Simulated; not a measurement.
# CdTiO3, a composed functional: a self-consistent calculation at fixed positions

Program: an electronic-structure code (development build), plane waves with its own PAW datasets. The cell matches entry 1010902 of the Crystallography Open Database, at 1.038 times its volume per atom.

## Input

Lengths are in Å, energies in eV and positions fractional. Keys for the starting density, mixing and convergence are left out.

```yaml
crystal:
  lattice:
    - [3.796915, 0.0, 0.0]
    - [0.0, 3.796915, 0.0]
    - [0.0, 0.0, 3.796915]
  atoms:
    - { symbol: Cd, position: [0.0, 0.0, 0.0] }
    - { symbol: Ti, position: [0.5, 0.5, 0.5], spin: 1.0 }
    - { symbol: O, position: [0.0, 0.0, 0.5] }
    - { symbol: O, position: [0.5, 0.0, 0.0] }
    - { symbol: O, position: [0.0, 0.5, 0.0] }
kpoints:
  mp_grid: { grid: [3, 3, 3], shift: [0, 0, 0] }
magnetization:
  spin_polarized: true
scf:
  occupations: { method: fermi_dirac }
hamiltonian:
  pseudopotentials: { kind: paw }
  xc:
    exchange: pbe
    correlation: pbe
    exx: { coeff: 0.319, omega: 0.311 }
basis:
  ecutwfc: 420
```

## Result

The hybrid ran on the mesh above. Its free energy and density were then corrected to a 5×5×5 mesh, by adding the change that a PBE run showed between the two meshes.

- Free energy: -12452.2255 eV per cell, -2490.4451 eV per atom (its zero depends on the PAW datasets)
- Valence electrons: 50
- k-points at the start of the run: 4
- Spin: collinear
- Total spin moment of the cell: about 1.8 μB

Electrons near each atom are the smooth valence density's integral over a sphere (radii in Å: Cd 1.40, Ti 1.40, O 0.95). The spheres may overlap, only waves up to 11 Å⁻¹ are summed, and the values aren't ionic charges. The spin moments are the program's own, from other spheres that don't overlap.

| Atom | Electrons | Spin moment, μB |
|---|---|---|
| Cd 1 | 20.56 | 0.02 |
| Ti 2 | 10.29 | 1.70 |
| O 3 | 5.79 | 0.03 |
| O 4 | 5.79 | 0.03 |
| O 5 | 5.79 | 0.03 |

Long-wave Fourier components of the smooth valence density, as the integral over the cell of the density times exp(-iG·r), in electrons:

| h k l | d, Å | Re | Im |
|---|---|---|---|
| 0 0 1 | 3.797 | 11.8 | 0.00 |
| 0 1 0 | 3.797 | 11.8 | 0.00 |
| 1 0 0 | 3.797 | 11.8 | 0.00 |
| 0 1 1 | 2.685 | 14.8 | 0.00 |
| 0 1 -1 | 2.685 | 14.8 | 0.00 |
| 1 0 1 | 2.685 | 14.8 | 0.00 |
| 1 0 -1 | 2.685 | 14.8 | 0.00 |
| 1 1 0 | 2.685 | 14.8 | 0.00 |
| 1 -1 0 | 2.685 | 14.8 | 0.00 |
| 1 1 1 | 2.192 | -5.42 | 0.00 |
| 1 1 -1 | 2.192 | -5.42 | 0.00 |
| 1 -1 1 | 2.192 | -5.42 | 0.00 |
| 1 -1 -1 | 2.192 | -5.42 | 0.00 |
| 0 0 2 | 1.899 | 21.8 | 0.00 |

This state isn't known to be the ground state. The atoms' spin moments are those before the correction to the finer mesh. A hybrid can settle in a wrong state on a partly filled d or f shell, so these values are doubtful.
